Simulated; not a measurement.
# VN3Ca6, r2SCAN: a self-consistent calculation at fixed positions

Program: an electronic-structure code (development build), plane waves with its own PAW datasets. The system is an isolated atom, molecule or cluster in a periodic box.

## Input

Lengths are in Å, energies in eV and positions fractional. Keys for the starting density, mixing and convergence are left out.

```yaml
crystal:
  lattice:
    - [12.391921, 0.0, 0.0]
    - [0.0, 11.334101, 0.0]
    - [0.0, 0.0, 12.601104]
  atoms:
    - { symbol: V, position: [0.525405383, 0.558404953, 0.501544412] }
    - { symbol: "N", position: [0.591087921, 0.68088883, 0.446506026] }
    - { symbol: "N", position: [0.532966864, 0.433041242, 0.423378417] }
    - { symbol: "N", position: [0.471313061, 0.540507049, 0.617933127] }
    - { symbol: Ca, position: [0.291870664, 0.59191158, 0.551103227] }
    - { symbol: Ca, position: [0.627071817, 0.527846172, 0.287025502] }
    - { symbol: Ca, position: [0.362711308, 0.477036834, 0.33870665] }
    - { symbol: Ca, position: [0.444057741, 0.31911117, 0.547976693] }
    - { symbol: Ca, position: [0.62774568, 0.481095116, 0.712974498] }
    - { symbol: Ca, position: [0.708129336, 0.366655741, 0.492629538] }
kpoints:
  mp_grid: { grid: [1, 1, 1], shift: [0.0, 0.0, 0.0] }
magnetization:
  spin_polarized: false
scf:
  occupations: { method: gaussian, width: 0.0823 }
  lower_state_search: "off"
hamiltonian:
  pseudopotentials: { kind: paw }
  xc: r2scan
total_charge: 1
basis:
  ecutwfc: 500
```

## Result

- Free energy: -14995.4048 eV per cell, -1499.5405 eV per atom (its zero depends on the PAW datasets)
- Energy extrapolated to zero smearing: -14995.3816 eV per cell
- Valence electrons: 87
- k-points at the start of the run: 1
- Spin: not polarised

Electrons near each atom are the smooth valence density's integral over a sphere (radii in Å: V 1.40, N 1.02, Ca 1.40). The spheres may overlap, only waves up to 11 Å⁻¹ are summed, and the values aren't ionic charges.

| Atom | Electrons |
|---|---|
| V 1 | 14.38 |
| N 2 | 4.67 |
| N 3 | 5.04 |
| N 4 | 5.06 |
| Ca 5 | 8.39 |
| Ca 6 | 8.43 |
| Ca 7 | 8.43 |
| Ca 8 | 8.45 |
| Ca 9 | 8.39 |
| Ca 10 | 8.39 |

Long-wave Fourier components of the smooth valence density, as its integral over the cell times exp(-iG·r), in electrons:

| h k l | d, Å | Re | Im |
|---|---|---|---|
| 0 0 1 | 12.601 | -62.4 | -3.26 |
| 1 0 0 | 12.392 | -59.6 | 8.07 |
| 0 1 0 | 11.334 | -68.5 | -2.82 |
| 1 0 1 | 8.835 | 43.0 | 0.19 |
| 1 0 -1 | 8.835 | 42.8 | -3.91 |
| 0 1 1 | 8.427 | 48.4 | 6.09 |
| 0 1 -1 | 8.427 | 44.7 | -1.30 |
| 1 1 0 | 8.363 | 51.4 | -4.97 |
| 1 -1 0 | 8.363 | 42.9 | -6.92 |
| 1 1 1 | 6.968 | -37.5 | 0.63 |
| 1 1 -1 | 6.968 | -35.6 | -1.79 |
| 1 -1 1 | 6.968 | -24.2 | -5.10 |
| 1 -1 -1 | 6.968 | -31.2 | 6.97 |
| 0 0 2 | 6.301 | 22.1 | 0.63 |

This state isn't known to be the ground state.
